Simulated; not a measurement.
# P8Sn8H8Ga8, a composed functional: a self-consistent calculation at fixed positions

Program: an electronic-structure code (development build), plane waves with its own PAW datasets. The cell is disordered. It was generated, and needn't be a real material.

## Input

Lengths are in Å, energies in eV and positions fractional. Keys for the starting density, mixing and convergence are left out.

```yaml
crystal:
  lattice:
    - [10.143048, -1.313447, 1.213123]
    - [-0.080804, 7.695328, 0.637842]
    - [1.276718, 0.886693, 8.309193]
  atoms:
    - { symbol: P, position: [0.875555, 0.734446, 0.272665] }
    - { symbol: P, position: [0.325951, 0.437049, 0.30463] }
    - { symbol: P, position: [0.61459, 0.865069, 0.01521] }
    - { symbol: P, position: [0.851547, 0.643406, 0.893835] }
    - { symbol: P, position: [0.085169, 0.603816, 0.095865] }
    - { symbol: P, position: [0.965899, 0.972313, 0.606896] }
    - { symbol: P, position: [0.870362, 0.14668, 0.848323] }
    - { symbol: P, position: [0.034893, 0.91332, 0.919513] }
    - { symbol: Sn, position: [0.386854, 0.989273, 0.904906] }
    - { symbol: Sn, position: [0.246491, 0.212188, 0.648004] }
    - { symbol: Sn, position: [0.573053, 0.041864, 0.533728] }
    - { symbol: Sn, position: [0.722138, 0.717526, 0.621775] }
    - { symbol: Sn, position: [0.26061, 0.340132, 0.009757] }
    - { symbol: Sn, position: [0.095407, 0.601708, 0.444408] }
    - { symbol: Sn, position: [0.274147, 0.80284, 0.648062] }
    - { symbol: Sn, position: [0.806785, 0.343926, 0.552288] }
    - { symbol: H, position: [0.586869, 0.246481, 0.952922] }
    - { symbol: H, position: [0.704898, 0.971878, 0.748887] }
    - { symbol: H, position: [0.166013, 0.031307, 0.430091] }
    - { symbol: H, position: [0.695157, 0.855691, 0.309719] }
    - { symbol: H, position: [0.149777, 0.202562, 0.299931] }
    - { symbol: H, position: [0.034277, 0.726047, 0.686619] }
    - { symbol: H, position: [0.868861, 0.461557, 0.18108] }
    - { symbol: H, position: [0.499585, 0.280304, 0.375213] }
    - { symbol: Ga, position: [0.498688, 0.652946, 0.433246] }
    - { symbol: Ga, position: [0.511351, 0.37415, 0.713795] }
    - { symbol: Ga, position: [0.690105, 0.152826, 0.154651] }
    - { symbol: Ga, position: [0.606758, 0.500543, 0.144614] }
    - { symbol: Ga, position: [0.939352, 0.187912, 0.258194] }
    - { symbol: Ga, position: [0.065244, 0.453235, 0.812875] }
    - { symbol: Ga, position: [0.394177, 0.110379, 0.234625] }
    - { symbol: Ga, position: [0.135053, 0.951929, 0.194193] }
kpoints:
  mp_grid: { grid: [2, 3, 3], shift: [0.0, 0.0, 0.5] }
magnetization:
  spin_polarized: false
scf:
  occupations: { method: fermi_dirac }
  lower_state_search: "off"
hamiltonian:
  pseudopotentials: { kind: paw }
  xc: { exchange: r2scan, correlation: pbe }
basis:
  ecutwfc: 500
```

## Result

- Free energy: -84801.5241 eV per cell, -2650.0476 eV per atom (its zero depends on the PAW datasets)
- Energy extrapolated to zero smearing: -84801.3067 eV per cell
- Valence electrons: 264
- k-points at the start of the run: 10
- Spin: not polarised

Electrons near each atom are the smooth valence density's integral over a sphere (radii in Å: P 1.39, Sn 1.40, H 0.66, Ga 1.40). The spheres may overlap, only waves up to 11 Å⁻¹ are summed, and the values aren't ionic charges.

| Atom | Electrons |
|---|---|
| P 1 | 4.07 |
| P 2 | 4.20 |
| P 3 | 4.02 |
| P 4 | 4.05 |
| P 5 | 4.14 |
| P 6 | 4.06 |
| P 7 | 4.10 |
| P 8 | 4.08 |
| Sn 9 | 12.07 |
| Sn 10 | 12.03 |
| Sn 11 | 12.08 |
| Sn 12 | 12.06 |
| Sn 13 | 12.06 |
| Sn 14 | 12.02 |
| Sn 15 | 12.07 |
| Sn 16 | 12.04 |
| H 17 | 0.53 |
| H 18 | 0.51 |
| H 19 | 0.53 |
| H 20 | 0.53 |
| H 21 | 0.53 |
| H 22 | 0.55 |
| H 23 | 0.49 |
| H 24 | 0.55 |
| Ga 25 | 11.66 |
| Ga 26 | 11.73 |
| Ga 27 | 11.67 |
| Ga 28 | 11.62 |
| Ga 29 | 11.62 |
| Ga 30 | 11.75 |
| Ga 31 | 11.67 |
| Ga 32 | 11.77 |

Long-wave Fourier components of the smooth valence density, as its integral over the cell times exp(-iG·r), in electrons:

| h k l | d, Å | Re | Im |
|---|---|---|---|
| 1 0 0 | 9.801 | -12.4 | -13.3 |
| 0 0 1 | 7.972 | -16.8 | -1.08 |
| 0 1 0 | 7.462 | 2.93 | -21.4 |
| 1 0 1 | 7.268 | 13.7 | -13.7 |
| 1 -1 0 | 6.542 | -8.01 | -15.4 |
| 0 1 1 | 6.187 | 0.60 | -29.3 |
| 1 0 -1 | 5.476 | -3.34 | -9.25 |
| 1 1 0 | 5.475 | -11.4 | -4.24 |
| 1 1 1 | 5.398 | -7.87 | -17.1 |
| 1 -1 -1 | 5.080 | 9.39 | -4.04 |
| 1 -1 1 | 5.034 | 10.4 | -12.1 |
| 0 1 -1 | 4.923 | 17.2 | -5.84 |
| 2 0 0 | 4.901 | -0.70 | -17.2 |
| 2 0 1 | 4.825 | -11.0 | -11.0 |

This state isn't known to be the ground state.
